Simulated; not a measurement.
# SnBr6Rb2, PBE: a self-consistent calculation at fixed positions

Program: an electronic-structure code (development build), plane waves with its own PAW datasets. The cell is a known structure type with other elements put in, then strained and with its atoms displaced. It was generated, and needn't be a real material.

## Input

Lengths are in Å, energies in eV and positions fractional. Keys for the starting density, mixing and convergence are left out.

```yaml
crystal:
  lattice:
    - [-0.299372, 4.982398, 5.301335]
    - [5.206188, -0.407492, 5.409455]
    - [5.057686, 4.942016, -0.258991]
  atoms:
    - { symbol: Sn, position: [0.001326, 0.005199, 0.997539] }
    - { symbol: Br, position: [0.768741, 0.236354, 0.240311] }
    - { symbol: Br, position: [0.241213, 0.762302, 0.244055] }
    - { symbol: Br, position: [0.238316, 0.752282, 0.768771] }
    - { symbol: Br, position: [0.763679, 0.239912, 0.758591] }
    - { symbol: Br, position: [0.234946, 0.237145, 0.765829] }
    - { symbol: Br, position: [0.757941, 0.763133, 0.238285] }
    - { symbol: Rb, position: [0.259204, 0.243017, 0.250167] }
    - { symbol: Rb, position: [0.753525, 0.748363, 0.759791] }
kpoints:
  mp_grid: { grid: [3, 3, 3], shift: [0.5, 0.0, 0.5] }
magnetization:
  spin_polarized: false
scf:
  occupations: { method: fermi_dirac }
  lower_state_search: "off"
hamiltonian:
  pseudopotentials: { kind: paw }
  xc: pbe
basis:
  ecutwfc: 420
```

## Result

- Free energy: -29268.2657 eV per cell, -3252.0295 eV per atom (its zero depends on the PAW datasets)
- Energy extrapolated to zero smearing: -29268.2656 eV per cell
- Valence electrons: 74
- k-points at the start of the run: 14
- Spin: not polarised

Electrons near each atom are the smooth valence density's integral over a sphere (radii in Å: Sn 1.40, Br 1.40, Rb 1.40). The spheres may overlap, only waves up to 11 Å⁻¹ are summed, and the values aren't ionic charges.

| Atom | Electrons |
|---|---|
| Sn 1 | 12.38 |
| Br 2 | 6.14 |
| Br 3 | 6.13 |
| Br 4 | 6.12 |
| Br 5 | 6.15 |
| Br 6 | 6.13 |
| Br 7 | 6.10 |
| Rb 8 | 7.44 |
| Rb 9 | 7.44 |

Long-wave Fourier components of the smooth valence density, as its integral over the cell times exp(-iG·r), in electrons:

| h k l | d, Å | Re | Im |
|---|---|---|---|
| 0 1 0 | 6.386 | 14.6 | -0.32 |
| 1 0 0 | 6.213 | 14.4 | -0.10 |
| 0 0 1 | 6.131 | 14.8 | 0.09 |
| 1 1 1 | 5.750 | 12.9 | -0.28 |
| 1 1 0 | 5.473 | 8.70 | -0.62 |
| 0 1 1 | 5.265 | 8.60 | -0.52 |
| 1 0 1 | 5.142 | 8.51 | 0.83 |
| 0 1 -1 | 3.887 | 12.2 | 0.58 |
| 1 0 -1 | 3.857 | 12.2 | -0.72 |
| 1 -1 0 | 3.850 | 12.2 | 0.24 |
| 1 2 1 | 3.734 | 11.9 | -1.26 |
| 2 1 1 | 3.622 | 11.8 | -1.34 |
| 1 1 2 | 3.528 | 11.6 | -0.27 |
| 1 1 -1 | 3.338 | 8.04 | -0.52 |

This state isn't known to be the ground state.
